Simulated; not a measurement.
# B4Na, BLYP: a self-consistent calculation at fixed positions

Program: an electronic-structure code (development build), plane waves with its own PAW datasets. The cell is a known structure type with other elements put in, at an estimated volume. It was generated, and needn't be a real material.

## Input

Lengths are in Å, energies in eV and positions fractional. Keys for the starting density, mixing and convergence are left out.

```yaml
crystal:
  lattice:
    - [0.0, 3.353665, 0.0]
    - [3.353665, 0.0, 0.0]
    - [1.676832, 1.676832, -4.443229]
  atoms:
    - { symbol: B, position: [0.381, 0.381, 0.238] }
    - { symbol: B, position: [0.619, 0.619, 0.762] }
    - { symbol: Na, position: [0.0, 0.0, 0.0] }
    - { symbol: B, position: [0.75, 0.25, 0.5] }
    - { symbol: B, position: [0.25, 0.75, 0.5] }
kpoints:
  mp_grid: { grid: [6, 6, 4], shift: [0.0, 0.0, 0.0] }
magnetization:
  spin_polarized: false
scf:
  occupations: { method: tetrahedron }
  lower_state_search: "off"
hamiltonian:
  pseudopotentials: { kind: paw }
  xc: blyp
basis:
  ecutwfc: 420
```

## Result

- Free energy: -2111.6176 eV per cell, -422.3235 eV per atom (its zero depends on the PAW datasets)
- Valence electrons: 21
- k-points at the start of the run: 47
- Spin: not polarised

Electrons near each atom are the smooth valence density's integral over a sphere (radii in Å: B 1.15, Na 1.40). The spheres may overlap, only waves up to 11 Å⁻¹ are summed, and the values aren't ionic charges.

| Atom | Electrons |
|---|---|
| B 1 | 2.72 |
| B 2 | 2.72 |
| Na 3 | 8.59 |
| B 4 | 2.61 |
| B 5 | 2.61 |

Long-wave Fourier components of the smooth valence density, as its integral over the cell times exp(-iG·r), in electrons:

| h k l | d, Å | Re | Im |
|---|---|---|---|
| 0 0 1 | 4.443 | 3.89 | 0.00 |
| 0 1 0 | 3.138 | 4.59 | 0.00 |
| 0 1 1 | 3.138 | 4.58 | 0.00 |
| 1 0 0 | 3.138 | 4.59 | 0.00 |
| 1 0 1 | 3.138 | 4.58 | 0.00 |
| 1 1 1 | 2.371 | 5.96 | 0.00 |
| 1 -1 0 | 2.371 | 5.96 | 0.00 |
| 0 0 2 | 2.222 | 5.61 | 0.00 |
| 0 1 2 | 2.220 | 6.59 | 0.00 |
| 0 1 -1 | 2.220 | 6.59 | 0.00 |
| 1 0 2 | 2.220 | 6.59 | 0.00 |
| 1 0 -1 | 2.220 | 6.59 | 0.00 |
| 1 1 0 | 2.092 | 6.69 | 0.00 |
| 1 1 2 | 2.092 | 6.70 | 0.00 |

This state isn't known to be the ground state.
